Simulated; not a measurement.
# C4Cd2N4, PBE with spin-orbit coupling: a self-consistent calculation at fixed positions

Program: an electronic-structure code (development build), plane waves with its own PAW datasets. The cell is a known structure type with other elements put in, at an estimated volume. It was generated, and needn't be a real material.

## Input

Lengths are in Å, energies in eV and positions fractional. Keys for the starting density, mixing and convergence are left out.

```yaml
crystal:
  lattice:
    - [6.304524, 0.0, 0.0]
    - [0.0, 6.304524, 0.0]
    - [0.0, 0.0, 6.304524]
  atoms:
    - { symbol: C, position: [0.1882, 0.1882, 0.1882] }
    - { symbol: C, position: [0.1882, 0.8118, 0.8118] }
    - { symbol: C, position: [0.8118, 0.8118, 0.1882] }
    - { symbol: C, position: [0.8118, 0.1882, 0.8118] }
    - { symbol: Cd, position: [0.0, 0.0, 0.0] }
    - { symbol: Cd, position: [0.5, 0.5, 0.5] }
    - { symbol: "N", position: [0.3007, 0.3007, 0.3007] }
    - { symbol: "N", position: [0.3007, 0.6993, 0.6993] }
    - { symbol: "N", position: [0.6993, 0.6993, 0.3007] }
    - { symbol: "N", position: [0.6993, 0.3007, 0.6993] }
kpoints:
  mp_grid: { grid: [3, 3, 3], shift: [0.5, 0.5, 0.5] }
magnetization:
  noncollinear: true
  spin_orbit: true
scf:
  occupations: { method: fermi_dirac, width: 0.1114 }
hamiltonian:
  pseudopotentials: { kind: paw_fr }
  xc: pbe
basis:
  ecutwfc: 420
```

## Result

- Free energy: -19049.1205 eV per cell, -1904.9121 eV per atom (its zero depends on the PAW datasets)
- Energy extrapolated to zero smearing: -19049.1205 eV per cell
- Valence electrons: 76
- k-points at the start of the run: 4
- Spin: spinor wavefunctions, with every site's spin moment under 0.01 μB

Electrons near each atom are the smooth valence density's integral over a sphere (radii in Å: C 1.06, Cd 1.40, N 1.02). The spheres may overlap, only waves up to 11 Å⁻¹ are summed, and the values aren't ionic charges.

| Atom | Electrons |
|---|---|
| C 1 | 4.35 |
| C 2 | 4.35 |
| C 3 | 4.35 |
| C 4 | 4.35 |
| Cd 5 | 19.38 |
| Cd 6 | 18.79 |
| N 7 | 5.17 |
| N 8 | 5.17 |
| N 9 | 5.17 |
| N 10 | 5.17 |

Long-wave Fourier components of the smooth valence density, as the integral over the cell of the density times exp(-iG·r), in electrons:

| h k l | d, Å | Re | Im |
|---|---|---|---|
| 0 0 1 | 6.304 | -0.37 | 0.00 |
| 0 1 0 | 6.304 | -0.37 | 0.00 |
| 1 0 0 | 6.304 | -0.37 | 0.00 |
| 0 1 1 | 4.458 | 36.0 | 0.00 |
| 0 1 -1 | 4.458 | 36.0 | 0.00 |
| 1 0 1 | 4.458 | 36.0 | 0.00 |
| 1 0 -1 | 4.458 | 36.0 | 0.00 |
| 1 1 0 | 4.458 | 36.0 | 0.00 |
| 1 -1 0 | 4.458 | 36.0 | 0.00 |
| 1 1 1 | 3.640 | 0.23 | 21.6 |
| 1 1 -1 | 3.640 | 0.23 | -21.6 |
| 1 -1 1 | 3.640 | 0.23 | -21.6 |
| 1 -1 -1 | 3.640 | 0.23 | 21.6 |
| 0 0 2 | 3.152 | 9.97 | 0.00 |

This state isn't known to be the ground state.
